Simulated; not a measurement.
# HgSAu2HfIn, a composed functional: a self-consistent calculation at fixed positions

Program: an electronic-structure code (development build), plane waves with its own PAW datasets. The cell is a stack of two films. It was generated, and needn't be a real material.

## Input

Lengths are in Å, energies in eV and positions fractional. Keys for the starting density, mixing and convergence are left out.

```yaml
crystal:
  lattice:
    - [4.319432, 0.002336, 0.002608]
    - [2.157693, -3.729425, -0.008583]
    - [0.00491, 0.021495, 8.073606]
  atoms:
    - { symbol: Hg, position: [0.068862, 0.516695, 0.124983] }
    - { symbol: S, position: [0.354085, 0.868726, 0.231814] }
    - { symbol: Au, position: [0.657683, 0.642602, 0.615331] }
    - { symbol: Au, position: [0.331762, 0.303802, 0.853997] }
    - { symbol: Hf, position: [0.317817, 0.314117, 0.482414] }
    - { symbol: In, position: [0.010611, 0.937921, 0.745293] }
kpoints:
  mp_grid: { grid: [5, 5, 3], shift: [0.0, 0.5, 0.5] }
magnetization:
  spin_polarized: false
scf:
  occupations: { method: cold, width: 0.157 }
  lower_state_search: "off"
hamiltonian:
  pseudopotentials: { kind: paw }
  xc: { exchange: r2scan, correlation: pbesol }
basis:
  ecutwfc: 500
```

## Result

- Free energy: -62470.9977 eV per cell, -10411.8329 eV per atom (its zero depends on the PAW datasets)
- Energy extrapolated to zero smearing: -62470.9950 eV per cell
- Valence electrons: 103
- k-points at the start of the run: 38
- Spin: not polarised

Electrons near each atom are the smooth valence density's integral over a sphere (radii in Å: Hg 1.40, S 1.32, Au 1.40, Hf 1.40, In 1.40). The spheres may overlap, only waves up to 11 Å⁻¹ are summed, and the values aren't ionic charges.

| Atom | Electrons |
|---|---|
| Hg 1 | 18.77 |
| S 2 | 5.34 |
| Au 3 | 18.23 |
| Au 4 | 18.15 |
| Hf 5 | 23.86 |
| In 6 | 11.79 |

Long-wave Fourier components of the smooth valence density, as its integral over the cell times exp(-iG·r), in electrons:

| h k l | d, Å | Re | Im |
|---|---|---|---|
| 0 0 1 | 8.073 | -13.2 | 16.5 |
| 0 0 2 | 4.037 | 4.88 | -12.7 |
| 1 0 0 | 3.740 | -2.48 | -27.8 |
| 1 1 0 | 3.736 | -30.1 | 18.4 |
| 0 1 0 | 3.731 | -24.7 | -12.7 |
| 1 0 1 | 3.398 | 11.4 | -9.90 |
| 0 1 -1 | 3.393 | -0.27 | -3.96 |
| 1 1 -1 | 3.393 | 0.85 | -1.59 |
| 1 1 1 | 3.389 | 2.89 | 13.7 |
| 1 0 -1 | 3.389 | 23.5 | 5.05 |
| 0 1 1 | 3.380 | 2.37 | 10.4 |
| 1 0 2 | 2.749 | 4.43 | -20.0 |
| 0 1 -2 | 2.747 | -37.2 | -27.7 |
| 1 1 -2 | 2.744 | -1.34 | 4.75 |

This state isn't known to be the ground state.
